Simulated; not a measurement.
# Y3Ga3Mg2Zn, a composed functional: a self-consistent calculation at fixed positions

Program: an electronic-structure code (development build), plane waves with its own PAW datasets. The cell is a crystal's, with a point defect. It was generated, and needn't be a real material.

## Input

Lengths are in Å, energies in eV and positions fractional. Keys for the starting density, mixing and convergence are left out.

```yaml
crystal:
  lattice:
    - [3.549115, 6.128349, 0.039877]
    - [-3.49595, 6.097654, 0.017863]
    - [0.013388, 0.020273, 4.292254]
  atoms:
    - { symbol: "Y", position: [0.572503, 0.400223, 0.480853] }
    - { symbol: "Y", position: [0.431093, 0.003851, 0.506485] }
    - { symbol: "Y", position: [0.011817, 0.57785, 0.514581] }
    - { symbol: Ga, position: [0.311117, 0.365236, 0.006576] }
    - { symbol: Ga, position: [0.684527, 0.647433, 0.035675] }
    - { symbol: Ga, position: [0.007347, 0.982865, 0.457459] }
    - { symbol: Mg, position: [0.263553, 0.729869, 0.003148] }
    - { symbol: Mg, position: [0.786232, 0.002725, 0.009667] }
    - { symbol: Zn, position: [0.99603, 0.239356, 0.040695] }
kpoints:
  mp_grid: { grid: [3, 3, 4], shift: [0.0, 0.5, 0.5] }
magnetization:
  spin_polarized: false
scf:
  occupations: { method: gaussian, width: 0.0153 }
  lower_state_search: "off"
hamiltonian:
  pseudopotentials: { kind: paw }
  xc: { exchange: { rpbe: 0.84, pbe: 0.16 }, correlation: pbesol }
basis:
  ecutwfc: 420
```

## Result

- Free energy: -30153.8837 eV per cell, -3350.4315 eV per atom (its zero depends on the PAW datasets)
- Energy extrapolated to zero smearing: -30153.8837 eV per cell
- Valence electrons: 104
- k-points at the start of the run: 18
- Spin: not polarised

Electrons near each atom are the smooth valence density's integral over a sphere (radii in Å: Y 1.40, Ga 1.40, Mg 1.40, Zn 1.40). The spheres may overlap, only waves up to 11 Å⁻¹ are summed, and the values aren't ionic charges.

| Atom | Electrons |
|---|---|
| Y 1 | 8.94 |
| Y 2 | 8.86 |
| Y 3 | 8.94 |
| Ga 4 | 12.35 |
| Ga 5 | 12.18 |
| Ga 6 | 12.31 |
| Mg 7 | 9.22 |
| Mg 8 | 9.16 |
| Zn 9 | 11.32 |

Long-wave Fourier components of the smooth valence density, as its integral over the cell times exp(-iG·r), in electrons:

| h k l | d, Å | Re | Im |
|---|---|---|---|
| 1 0 0 | 6.127 | 7.55 | -1.07 |
| 1 1 0 | 6.113 | 5.88 | 2.03 |
| 0 1 0 | 6.081 | -0.86 | -1.48 |
| 0 0 1 | 4.292 | 15.0 | -8.81 |
| 2 1 0 | 3.541 | 17.0 | -3.24 |
| 1 0 1 | 3.532 | 0.12 | -2.48 |
| 1 1 1 | 3.528 | -6.96 | -6.48 |
| 1 -1 0 | 3.522 | 15.2 | 7.01 |
| 1 2 0 | 3.514 | 14.0 | 1.62 |
| 0 1 -1 | 3.508 | -9.23 | -0.05 |
| 0 1 1 | 3.506 | -11.4 | -2.56 |
| 1 0 -1 | 3.499 | -4.61 | 3.47 |
| 1 1 -1 | 3.497 | -0.33 | 0.11 |
| 2 0 0 | 3.063 | 3.28 | 2.65 |

This state isn't known to be the ground state.
